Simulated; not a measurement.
# Ca6N2P2, PBE: a self-consistent calculation at fixed positions

Program: an electronic-structure code (development build), plane waves with its own PAW datasets. The cell is strained, with displaced atoms. It was generated, and needn't be a real material.

## Input

Lengths are in Å, energies in eV and positions fractional. Keys for the starting density, mixing and convergence are left out.

```yaml
crystal:
  lattice:
    - [9.292783, -0.011169, -0.029575]
    - [-0.005585, 4.771809, 0.025236]
    - [-0.014787, 0.025236, 4.87998]
  atoms:
    - { symbol: Ca, position: [0.987909, 0.469802, 0.528761] }
    - { symbol: Ca, position: [0.485689, 0.481195, 0.499701] }
    - { symbol: Ca, position: [0.246079, 0.972017, 0.534911] }
    - { symbol: Ca, position: [0.766396, 0.011891, 0.527491] }
    - { symbol: Ca, position: [0.232044, 0.512494, 0.070247] }
    - { symbol: Ca, position: [0.763799, 0.503018, 0.024894] }
    - { symbol: "N", position: [0.266578, 0.51137, 0.508182] }
    - { symbol: "N", position: [0.736683, 0.501784, 0.517833] }
    - { symbol: P, position: [0.991613, 0.954599, 0.007674] }
    - { symbol: P, position: [0.487739, 0.027483, 0.001023] }
kpoints:
  mp_grid: { grid: [2, 4, 4], shift: [0.0, 0.0, 0.0] }
magnetization:
  spin_polarized: false
scf:
  occupations: { method: fermi_dirac }
  lower_state_search: "off"
hamiltonian:
  pseudopotentials: { kind: paw }
  xc: pbe
basis:
  ecutwfc: 420
```

## Result

- Free energy: -13189.2903 eV per cell, -1318.9290 eV per atom (its zero depends on the PAW datasets)
- Energy extrapolated to zero smearing: -13189.2839 eV per cell
- Valence electrons: 80
- k-points at the start of the run: 20
- Spin: not polarised

Electrons near each atom are the smooth valence density's integral over a sphere (radii in Å: Ca 1.40, N 1.02, P 1.39). The spheres may overlap, only waves up to 11 Å⁻¹ are summed, and the values aren't ionic charges.

| Atom | Electrons |
|---|---|
| Ca 1 | 8.58 |
| Ca 2 | 8.77 |
| Ca 3 | 8.60 |
| Ca 4 | 8.56 |
| Ca 5 | 8.63 |
| Ca 6 | 8.52 |
| N 7 | 4.88 |
| N 8 | 4.79 |
| P 9 | 4.32 |
| P 10 | 4.23 |

Long-wave Fourier components of the smooth valence density, as its integral over the cell times exp(-iG·r), in electrons:

| h k l | d, Å | Re | Im |
|---|---|---|---|
| 1 0 0 | 9.293 | 1.95 | -0.27 |
| 0 0 1 | 4.880 | -17.7 | 0.45 |
| 0 1 0 | 4.772 | -17.4 | -0.03 |
| 2 0 0 | 4.646 | -16.8 | 4.37 |
| 1 0 -1 | 4.331 | 3.35 | -0.21 |
| 1 0 1 | 4.309 | -0.59 | 1.45 |
| 1 -1 0 | 4.249 | -2.09 | -0.98 |
| 1 1 0 | 4.241 | 2.71 | 1.04 |
| 0 1 1 | 3.430 | 1.31 | 5.96 |
| 0 1 -1 | 3.394 | 0.65 | -2.38 |
| 2 0 -1 | 3.375 | 1.55 | -4.19 |
| 2 0 1 | 3.355 | 0.09 | -1.25 |
| 2 -1 0 | 3.333 | -0.33 | 2.79 |
| 2 1 0 | 3.325 | 0.61 | -3.43 |

This state isn't known to be the ground state.
